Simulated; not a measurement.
# Mn2Lu4Se8, a composed functional: a self-consistent calculation at fixed positions

Program: an electronic-structure code (development build), plane waves with its own PAW datasets. The cell is a slab in vacuum. It was generated, and needn't be a real material.

## Input

Lengths are in Å, energies in eV and positions fractional. Keys for the starting density, mixing and convergence are left out.

```yaml
crystal:
  lattice:
    - [8.20071, 0.0, 0.0]
    - [3.999808, -6.814494, 0.0]
    - [0.0, 0.0, 22.06971576]
  atoms:
    - { symbol: Mn, position: [0.17842, 0.146547, 0.50669545] }
    - { symbol: Mn, position: [0.464976, 0.510831, 0.57649372] }
    - { symbol: Lu, position: [0.65169, 0.666724, 0.38514316] }
    - { symbol: Lu, position: [0.826787, 0.814825, 0.54172479] }
    - { symbol: Lu, position: [0.192031, 0.650787, 0.39745913] }
    - { symbol: Lu, position: [0.677058, 0.163504, 0.38959182] }
    - { symbol: Se, position: [0.620245, 0.667648, 0.60131701] }
    - { symbol: Se, position: [0.136771, 0.176605, 0.60937735] }
    - { symbol: Se, position: [0.169715, 0.628869, 0.61485684] }
    - { symbol: Se, position: [0.006575, 0.513651, 0.45812129] }
    - { symbol: Se, position: [0.494108, 0.489521, 0.45633667] }
    - { symbol: Se, position: [0.026362, 0.974537, 0.47338667] }
    - { symbol: Se, position: [0.602388, 0.194916, 0.60604023] }
    - { symbol: Se, position: [0.486943, 0.98278, 0.46511335] }
kpoints:
  mp_grid: { grid: [3, 3, 1], shift: [0.0, 0.5, 0.0] }
magnetization:
  spin_polarized: false
scf:
  occupations: { method: fermi_dirac, width: 0.0127 }
  lower_state_search: "off"
hamiltonian:
  pseudopotentials: { kind: paw }
  xc:
    exchange: { pbe: { weight: 1.0, kappa: 1.282, mu: 0.2717 } }
    correlation: pbe
efield:
  axis: 3
  dipole_correction: true
  amplitude: -0.038
basis:
  ecutwfc: 420
```

## Result

- Free energy: -111125.9930 eV per cell, -7937.5709 eV per atom (its zero depends on the PAW datasets)
- Energy extrapolated to zero smearing: -111125.9871 eV per cell
- Valence electrons: 258
- k-points at the start of the run: 5
- Spin: not polarised

Electrons near each atom are the smooth valence density's integral over a sphere (radii in Å: Mn 1.40, Lu 1.40, Se 1.40). The spheres may overlap, only waves up to 11 Å⁻¹ are summed, and the values aren't ionic charges.

| Atom | Electrons |
|---|---|
| Mn 1 | 14.44 |
| Mn 2 | 14.65 |
| Lu 3 | 22.66 |
| Lu 4 | 22.71 |
| Lu 5 | 22.89 |
| Lu 6 | 22.65 |
| Se 7 | 15.02 |
| Se 8 | 14.78 |
| Se 9 | 14.97 |
| Se 10 | 15.12 |
| Se 11 | 15.24 |
| Se 12 | 15.11 |
| Se 13 | 14.96 |
| Se 14 | 15.10 |

Long-wave Fourier components of the smooth valence density, as its integral over the cell times exp(-iG·r), in electrons:

| h k l | d, Å | Re | Im |
|---|---|---|---|
| 0 0 1 | 22.070 | -220 | -7.67 |
| 0 0 2 | 11.035 | 126 | 12.4 |
| 0 0 3 | 7.357 | -18.8 | -13.5 |
| 1 0 0 | 7.072 | -18.1 | 12.5 |
| 1 1 0 | 6.981 | 8.30 | 25.8 |
| 0 1 0 | 6.814 | -15.4 | 30.2 |
| 1 0 1 | 6.735 | 24.3 | -3.89 |
| 1 0 -1 | 6.735 | -0.47 | -14.1 |
| 1 1 1 | 6.656 | 0.21 | -27.2 |
| 1 1 -1 | 6.656 | -8.67 | -14.7 |
| 0 1 1 | 6.511 | 18.7 | -23.1 |
| 0 1 -1 | 6.511 | 0.03 | -28.4 |
| 1 0 2 | 5.954 | -11.1 | -5.98 |
| 1 0 -2 | 5.954 | 18.3 | 6.49 |

This state isn't known to be the ground state.
